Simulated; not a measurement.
# S8Mg2Sc4, PBE: a self-consistent calculation at fixed positions

Program: an electronic-structure code (development build), plane waves with its own PAW datasets. The cell is strained, with displaced atoms. It was generated, and needn't be a real material.

## Input

Lengths are in Å, energies in eV and positions fractional. Keys for the starting density, mixing and convergence are left out.

```yaml
crystal:
  lattice:
    - [-0.041629, 5.390729, 5.517812]
    - [5.394018, 0.004316, 5.471866]
    - [5.430084, 5.380851, -0.031751]
  atoms:
    - { symbol: S, position: [0.391449, 0.383137, 0.365658] }
    - { symbol: S, position: [0.398986, 0.865345, 0.865809] }
    - { symbol: S, position: [0.388123, 0.370924, 0.857406] }
    - { symbol: S, position: [0.859053, 0.408437, 0.868425] }
    - { symbol: S, position: [0.858456, 0.383517, 0.377565] }
    - { symbol: S, position: [0.846884, 0.863506, 0.879102] }
    - { symbol: S, position: [0.381689, 0.860334, 0.363545] }
    - { symbol: S, position: [0.850674, 0.878219, 0.392292] }
    - { symbol: Mg, position: [0.99692, 0.008274, 0.000355] }
    - { symbol: Mg, position: [0.248127, 0.254725, 0.244671] }
    - { symbol: Sc, position: [0.619374, 0.612537, 0.634033] }
    - { symbol: Sc, position: [0.127082, 0.640286, 0.609347] }
    - { symbol: Sc, position: [0.622469, 0.635354, 0.108896] }
    - { symbol: Sc, position: [0.617337, 0.114089, 0.647744] }
kpoints:
  mp_grid: { grid: [3, 3, 3], shift: [0.5, 0.0, 0.5] }
magnetization:
  spin_polarized: false
scf:
  occupations: { method: fermi_dirac }
  lower_state_search: "off"
hamiltonian:
  pseudopotentials: { kind: paw }
  xc: pbe
basis:
  ecutwfc: 420
```

## Result

- Free energy: -19631.9187 eV per cell, -1402.2799 eV per atom (its zero depends on the PAW datasets)
- Energy extrapolated to zero smearing: -19631.9187 eV per cell
- Valence electrons: 112
- k-points at the start of the run: 14
- Spin: not polarised

Electrons near each atom are the smooth valence density's integral over a sphere (radii in Å: S 1.32, Mg 1.40, Sc 1.40). The spheres may overlap, only waves up to 11 Å⁻¹ are summed, and the values aren't ionic charges.

| Atom | Electrons |
|---|---|
| S 1 | 5.36 |
| S 2 | 5.43 |
| S 3 | 5.41 |
| S 4 | 5.41 |
| S 5 | 5.35 |
| S 6 | 5.43 |
| S 7 | 5.39 |
| S 8 | 5.36 |
| Mg 9 | 8.88 |
| Mg 10 | 9.03 |
| Sc 11 | 9.43 |
| Sc 12 | 9.35 |
| Sc 13 | 9.56 |
| Sc 14 | 9.49 |

Long-wave Fourier components of the smooth valence density, as its integral over the cell times exp(-iG·r), in electrons:

| h k l | d, Å | Re | Im |
|---|---|---|---|
| 1 0 0 | 6.320 | -8.25 | 6.96 |
| 0 0 1 | 6.305 | -3.28 | 6.02 |
| 1 1 1 | 6.257 | -6.72 | -6.57 |
| 0 1 0 | 6.251 | -5.23 | 6.50 |
| 1 1 0 | 5.510 | -0.83 | -0.39 |
| 0 1 1 | 5.433 | 0.04 | -0.31 |
| 1 0 1 | 5.384 | -3.86 | -0.36 |
| 1 0 -1 | 3.896 | 15.5 | 3.68 |
| 2 1 1 | 3.856 | 15.9 | 0.67 |
| 0 1 -1 | 3.846 | 15.5 | -0.96 |
| 1 2 1 | 3.841 | 15.8 | -3.00 |
| 1 -1 0 | 3.826 | 15.6 | 0.70 |
| 1 1 2 | 3.822 | 15.4 | -1.80 |
| 2 1 0 | 3.327 | 16.4 | 14.2 |

This state isn't known to be the ground state.
